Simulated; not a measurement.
# MgAlF4, a composed functional: a self-consistent calculation at fixed positions

Program: an electronic-structure code (development build), plane waves with its own PAW datasets. The cell is a crystal's, with a point defect. It was generated, and needn't be a real material.

## Input

Lengths are in Å, energies in eV and positions fractional. Keys for the starting density, mixing and convergence are left out.

```yaml
crystal:
  lattice:
    - [0.000431, -0.005338, 3.562666]
    - [3.644563, -3.02863, 1.786388]
    - [3.670477, 3.059901, -1.785504]
  atoms:
    - { symbol: Mg, position: [0.021586, 0.964263, 0.002471] }
    - { symbol: Al, position: [0.014063, 0.506733, 0.516426] }
    - { symbol: F, position: [0.966395, 0.256183, 0.252878] }
    - { symbol: F, position: [0.526234, 0.477128, 0.48732] }
    - { symbol: F, position: [0.731677, 0.776588, 0.218483] }
    - { symbol: F, position: [0.299817, 0.201326, 0.795351] }
kpoints:
  mp_grid: { grid: [6, 4, 4], shift: [0.0, 0.5, 0.5] }
magnetization:
  spin_polarized: false
scf:
  occupations: { method: fermi_dirac }
  lower_state_search: "off"
hamiltonian:
  pseudopotentials: { kind: paw }
  xc: { exchange: rpw86, correlation: none }
basis:
  ecutwfc: 420
```

## Result

- Free energy: -5690.1807 eV per cell, -948.3635 eV per atom (its zero depends on the PAW datasets)
- Energy extrapolated to zero smearing: -5690.1547 eV per cell
- Valence electrons: 41
- k-points at the start of the run: 48
- Spin: not polarised

Electrons near each atom are the smooth valence density's integral over a sphere (radii in Å: Mg 1.40, Al 1.40, F 0.96). The spheres may overlap, only waves up to 11 Å⁻¹ are summed, and the values aren't ionic charges.

| Atom | Electrons |
|---|---|
| Mg 1 | 9.02 |
| Al 2 | 4.34 |
| F 3 | 6.77 |
| F 4 | 6.83 |
| F 5 | 6.80 |
| F 6 | 6.77 |

Long-wave Fourier components of the smooth valence density, as its integral over the cell times exp(-iG·r), in electrons:

| h k l | d, Å | Re | Im |
|---|---|---|---|
| 0 0 1 | 4.697 | 3.51 | -7.02 |
| 0 1 0 | 4.657 | 3.15 | -5.24 |
| 0 1 1 | 3.657 | 19.7 | 3.38 |
| 1 1 0 | 3.203 | 1.98 | -4.66 |
| 1 0 -1 | 3.203 | -0.49 | 3.90 |
| 1 1 -1 | 3.078 | 4.59 | 2.32 |
| 1 0 0 | 3.070 | 5.14 | 1.33 |
| 0 1 -1 | 3.042 | 8.68 | 0.84 |
| 1 0 -2 | 2.360 | -5.18 | -0.27 |
| 1 1 1 | 2.357 | -5.01 | -0.37 |
| 1 2 0 | 2.350 | -5.64 | 0.66 |
| 0 0 2 | 2.349 | -1.98 | 1.40 |
| 1 -1 -1 | 2.346 | -4.79 | -1.33 |
| 0 2 0 | 2.329 | -2.68 | 3.24 |

This state isn't known to be the ground state.
